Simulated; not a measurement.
# F6Te2, a composed functional: a self-consistent calculation at fixed positions

Program: an electronic-structure code (development build), plane waves with its own PAW datasets. The cell is a known structure type with other elements put in, at an estimated volume. It was generated, and needn't be a real material.

## Input

Lengths are in Å, energies in eV and positions fractional. Keys for the starting density, mixing and convergence are left out.

```yaml
crystal:
  lattice:
    - [2.500324, -4.665031, 0.0]
    - [0.0, 3.002559, -4.358758]
    - [3.101785, 4.665031, 0.0]
  atoms:
    - { symbol: F, position: [0.892, 0.75, 0.75] }
    - { symbol: F, position: [0.25, 0.392, 0.75] }
    - { symbol: F, position: [0.608, 0.108, 0.75] }
    - { symbol: F, position: [0.108, 0.25, 0.25] }
    - { symbol: F, position: [0.75, 0.608, 0.25] }
    - { symbol: F, position: [0.392, 0.892, 0.25] }
    - { symbol: Te, position: [0.0, 0.0, 0.0] }
    - { symbol: Te, position: [0.5, 0.5, 0.5] }
kpoints:
  mp_grid: { grid: [3, 3, 2], shift: [0, 0, 0] }
magnetization:
  spin_polarized: false
scf:
  occupations: { method: fermi_dirac }
hamiltonian:
  pseudopotentials: { kind: paw }
  xc:
    exchange: hjs_pbesol
    correlation: pbesol
    exx: { coeff: 0.18, omega: 0.19 }
basis:
  ecutwfc: 420
```

## Result

The hybrid ran on the mesh above. Its free energy and density were then corrected to a 4×4×4 mesh, by adding the change that a PBEsol run showed between the two meshes.

- Free energy: -18643.9952 eV per cell, -2330.4994 eV per atom (its zero depends on the PAW datasets)
- Valence electrons: 74
- k-points at the start of the run: 8
- Spin: not polarised

Electrons near each atom are the smooth valence density's integral over a sphere (radii in Å: F 0.96, Te 1.40). The spheres may overlap, only waves up to 11 Å⁻¹ are summed, and the values aren't ionic charges.

| Atom | Electrons |
|---|---|
| F 1 | 6.77 |
| F 2 | 6.77 |
| F 3 | 6.77 |
| F 4 | 6.77 |
| F 5 | 6.77 |
| F 6 | 6.77 |
| Te 7 | 14.33 |
| Te 8 | 14.33 |

Long-wave Fourier components of the smooth valence density, as its integral over the cell times exp(-iG·r), in electrons:

| h k l | d, Å | Re | Im |
|---|---|---|---|
| 1 0 -1 | 3.842 | 25.0 | 0.00 |
| 1 -1 0 | 3.842 | 25.0 | 0.00 |
| 0 1 1 | 3.842 | 25.0 | 0.00 |
| 0 1 -1 | 2.792 | 14.8 | 0.00 |
| 1 -1 -2 | 2.792 | 14.8 | 0.00 |
| 1 0 1 | 2.792 | 14.8 | 0.00 |
| 2 -1 -1 | 2.646 | 1.73 | 0.00 |
| 1 1 0 | 2.646 | 1.73 | 0.00 |
| 1 -2 -1 | 2.646 | 1.73 | 0.00 |
| 0 0 2 | 2.348 | -13.0 | 0.00 |
| 1 1 -1 | 2.305 | 23.2 | 0.00 |
| 1 -2 0 | 2.305 | -23.2 | 0.00 |
| 2 -1 -2 | 2.305 | -23.2 | 0.00 |
| 1 1 1 | 2.305 | -23.2 | 0.00 |

This state isn't known to be the ground state.
